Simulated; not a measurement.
# V2Mn2O4, PBE with spin-orbit coupling: a self-consistent calculation at fixed positions

Program: an electronic-structure code (development build), plane waves with its own PAW datasets. The cell is a known structure type with other elements put in, at an estimated volume. It was generated, and needn't be a real material.

## Input

Lengths are in Å, energies in eV and positions fractional. Keys for the starting density, mixing and convergence are left out.

```yaml
crystal:
  lattice:
    - [1.43577821, 2.48683928, 0.0]
    - [-1.43577821, 2.48683928, 0.0]
    - [0.0, 0.0, 11.3465622]
  atoms:
    - { symbol: V, position: [0.33333, 0.33334, 0.25], spin: 2, spin_axis: [0.5, 0.86603, 0.0] }
    - { symbol: V, position: [0.66666, 0.66667, 0.75], spin: 2, spin_axis: [0.5, 0.86603, 0.0] }
    - { symbol: Mn, position: [0.0, 0.0, 0.0], spin: 4.5, spin_axis: [0.5, 0.86603, 0.0] }
    - { symbol: Mn, position: [0.0, 0.0, 0.5], spin: 4.5, spin_axis: [0.5, 0.86603, 0.0] }
    - { symbol: O, position: [0.33333, 0.33334, 0.0859] }
    - { symbol: O, position: [0.66666, 0.66667, 0.5859] }
    - { symbol: O, position: [0.33333, 0.33334, 0.4141] }
    - { symbol: O, position: [0.66667, 0.66667, 0.9141] }
kpoints:
  mp_grid: { grid: [7, 7, 2], shift: [0.0, 0.0, 0.5] }
magnetization:
  noncollinear: true
  spin_orbit: true
scf:
  occupations: { method: fermi_dirac }
hamiltonian:
  pseudopotentials: { kind: paw_fr }
  xc: pbe
basis:
  ecutwfc: 420
```

## Result

The moments were held by a constraint that the input above leaves out: spin_locking {"lock_directions": true}.

- Free energy: -15892.4456 eV per cell, -1986.5557 eV per atom (its zero depends on the PAW datasets)
- Energy extrapolated to zero smearing: -15892.3155 eV per cell
- Valence electrons: 80
- k-points at the start of the run: 49
- Spin: spinor wavefunctions
- Total spin moment of the cell: about (3.8, 6.6, 0.0) μB

Electrons near each atom are the smooth valence density's integral over a sphere (radii in Å: V 1.40, Mn 1.40, O 0.95). The spheres may overlap, only waves up to 11 Å⁻¹ are summed, and the values aren't ionic charges. The spin moments are the program's own, under a smooth weight round each atom that overlaps its neighbours', so an atom can show some of a neighbour's spin and they needn't add up to the total.

| Atom | Electrons | Spin moment (x, y, z), μB |
|---|---|---|
| V 1 | 12.74 | 0.54, 0.93, 0.00 |
| V 2 | 12.74 | 0.54, 0.93, 0.00 |
| Mn 3 | 15.85 | 1.13, 1.96, 0.00 |
| Mn 4 | 15.85 | 1.13, 1.96, 0.00 |
| O 5 | 5.85 | 0.24, 0.41, 0.00 |
| O 6 | 5.85 | 0.24, 0.41, 0.00 |
| O 7 | 5.85 | 0.24, 0.41, 0.00 |
| O 8 | 5.85 | 0.24, 0.41, 0.00 |

Long-wave Fourier components of the smooth valence density, as its integral over the cell times exp(-iG·r), in electrons:

| h k l | d, Å | Re | Im |
|---|---|---|---|
| 0 0 2 | 5.673 | 14.4 | 0.00 |
| 0 0 4 | 2.837 | 26.6 | 0.00 |
| 0 1 0 | 2.487 | 3.42 | 0.00 |
| 1 0 0 | 2.487 | 3.42 | 0.00 |
| 1 1 0 | 2.487 | 3.43 | 0.00 |
| 0 1 1 | 2.429 | -18.8 | 0.00 |
| 0 1 -1 | 2.429 | 18.8 | 0.00 |
| 1 0 1 | 2.429 | -18.8 | 0.00 |
| 1 0 -1 | 2.429 | 18.8 | 0.00 |
| 1 1 1 | 2.429 | 18.8 | 0.00 |
| 1 1 -1 | 2.429 | -18.8 | 0.00 |
| 0 1 2 | 2.278 | 20.2 | 0.00 |
| 0 1 -2 | 2.278 | 20.2 | 0.00 |
| 1 0 2 | 2.278 | 20.2 | 0.00 |
